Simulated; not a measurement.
# S4Ba2Ir2, RPBE: a self-consistent calculation at fixed positions

Program: an electronic-structure code (development build), plane waves with its own PAW datasets. The cell is a known structure type with other elements put in, at an estimated volume. It was generated, and needn't be a real material.

## Input

Lengths are in Å, energies in eV and positions fractional. Keys for the starting density, mixing and convergence are left out.

```yaml
crystal:
  lattice:
    - [4.50487282, 0.0, 0.0]
    - [0.0, 4.50487282, 0.0]
    - [0.0, 0.0, 9.04330364]
  atoms:
    - { symbol: S, position: [0.75, 0.25, 0.5] }
    - { symbol: S, position: [0.25, 0.75, 0.5] }
    - { symbol: S, position: [0.25, 0.25, 0.1528] }
    - { symbol: S, position: [0.75, 0.75, 0.8472] }
    - { symbol: Ba, position: [0.25, 0.25, 0.8048] }
    - { symbol: Ba, position: [0.75, 0.75, 0.1952] }
    - { symbol: Ir, position: [0.25, 0.25, 0.4135], spin: 1, spin_axis: [-0.03251, -0.07284, -0.99681] }
    - { symbol: Ir, position: [0.75, 0.75, 0.5865], spin: 1, spin_axis: [0.14741, 0.89687, 0.41702] }
kpoints:
  mp_grid: { grid: [4, 4, 2], shift: [0.0, 0.0, 0.5] }
magnetization:
  noncollinear: true
  spin_orbit: false
scf:
  occupations: { method: fermi_dirac }
hamiltonian:
  pseudopotentials: { kind: paw }
  xc: rpbe
basis:
  ecutwfc: 420
```

## Result

- Free energy: -39445.7305 eV per cell, -4930.7163 eV per atom (its zero depends on the PAW datasets)
- Energy extrapolated to zero smearing: -39445.6590 eV per cell
- Valence electrons: 78
- k-points at the start of the run: 6
- Spin: spinor wavefunctions, with every site's spin moment under 0.01 μB

Electrons near each atom are the smooth valence density's integral over a sphere (radii in Å: S 1.32, Ba 1.40, Ir 1.40). The spheres may overlap, only waves up to 11 Å⁻¹ are summed, and the values aren't ionic charges.

| Atom | Electrons |
|---|---|
| S 1 | 5.66 |
| S 2 | 5.66 |
| S 3 | 5.43 |
| S 4 | 5.43 |
| Ba 5 | 7.38 |
| Ba 6 | 7.38 |
| Ir 7 | 16.18 |
| Ir 8 | 16.18 |

Long-wave Fourier components of the smooth valence density, as its integral over the cell times exp(-iG·r), in electrons:

| h k l | d, Å | Re | Im |
|---|---|---|---|
| 0 0 1 | 9.043 | -26.0 | 0.00 |
| 0 0 2 | 4.522 | 8.58 | 0.00 |
| 0 1 1 | 4.032 | -9.41 | 0.00 |
| 0 1 -1 | 4.032 | 9.41 | 0.00 |
| 1 0 1 | 4.032 | -9.41 | 0.00 |
| 1 0 -1 | 4.032 | 9.41 | 0.00 |
| 0 1 2 | 3.191 | 17.8 | 0.00 |
| 0 1 -2 | 3.191 | -17.8 | 0.00 |
| 1 0 2 | 3.191 | 17.8 | 0.00 |
| 1 0 -2 | 3.191 | -17.8 | 0.00 |
| 1 1 0 | 3.185 | -28.9 | 0.00 |
| 1 -1 0 | 3.185 | 28.9 | 0.00 |
| 0 0 3 | 3.014 | -15.1 | 0.00 |
| 1 1 1 | 3.005 | 6.56 | 0.00 |

This state isn't known to be the ground state.
